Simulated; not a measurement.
# Pb2Ru2Br, r2SCAN with spin-orbit coupling: a self-consistent calculation at fixed positions

Program: an electronic-structure code (development build), plane waves with its own PAW datasets. The cell is a known structure type with other elements put in, at an estimated volume. It was generated, and needn't be a real material.

## Input

Lengths are in Å, energies in eV and positions fractional. Keys for the starting density, mixing and convergence are left out.

```yaml
crystal:
  lattice:
    - [0.0, 4.149156, 0.0]
    - [4.149156, 0.0, 0.0]
    - [2.074578, 2.074578, -6.897575]
  atoms:
    - { symbol: Pb, position: [0.15, 0.15, 0.7] }
    - { symbol: Pb, position: [0.85, 0.85, 0.3] }
    - { symbol: Ru, position: [0.75, 0.25, 0.5] }
    - { symbol: Ru, position: [0.25, 0.75, 0.5] }
    - { symbol: Br, position: [0.5, 0.5, 0.0] }
kpoints:
  mp_grid: { grid: [5, 5, 3], shift: [0.0, 0.0, 0.0] }
magnetization:
  noncollinear: true
  spin_orbit: true
scf:
  occupations: { method: fermi_dirac, width: 0.0165 }
hamiltonian:
  pseudopotentials: { kind: paw_fr }
  xc: r2scan
basis:
  ecutwfc: 500
```

## Result

- Free energy: -38328.1236 eV per cell, -7665.6247 eV per atom (its zero depends on the PAW datasets)
- Energy extrapolated to zero smearing: -38328.1213 eV per cell
- Valence electrons: 67
- k-points at the start of the run: 24
- Spin: spinor wavefunctions, with every site's spin moment under 0.01 μB

Electrons near each atom are the smooth valence density's integral over a sphere (radii in Å: Pb 1.40, Ru 1.40, Br 1.40). The spheres may overlap, only waves up to 11 Å⁻¹ are summed, and the values aren't ionic charges.

| Atom | Electrons |
|---|---|
| Pb 1 | 12.46 |
| Pb 2 | 12.46 |
| Ru 3 | 15.50 |
| Ru 4 | 15.50 |
| Br 5 | 6.01 |

Long-wave Fourier components of the smooth valence density, as its integral over the cell times exp(-iG·r), in electrons:

| h k l | d, Å | Re | Im |
|---|---|---|---|
| 0 0 1 | 6.898 | -30.4 | 0.00 |
| 0 1 0 | 3.973 | 6.76 | 0.00 |
| 0 1 1 | 3.973 | 6.76 | 0.00 |
| 1 0 0 | 3.973 | 6.76 | 0.00 |
| 1 0 1 | 3.973 | 6.76 | 0.00 |
| 0 0 2 | 3.449 | 11.5 | 0.00 |
| 0 1 2 | 3.080 | -17.7 | 0.00 |
| 0 1 -1 | 3.080 | -17.7 | 0.00 |
| 1 0 2 | 3.080 | -17.7 | 0.00 |
| 1 0 -1 | 3.080 | -17.7 | 0.00 |
| 1 1 1 | 2.934 | -1.73 | 0.00 |
| 1 -1 0 | 2.934 | -1.73 | 0.00 |
| 1 1 0 | 2.700 | 15.6 | 0.00 |
| 1 1 2 | 2.700 | 15.6 | 0.00 |

A later search on this cell and these settings reached a lower state, so the state above isn't the ground state.
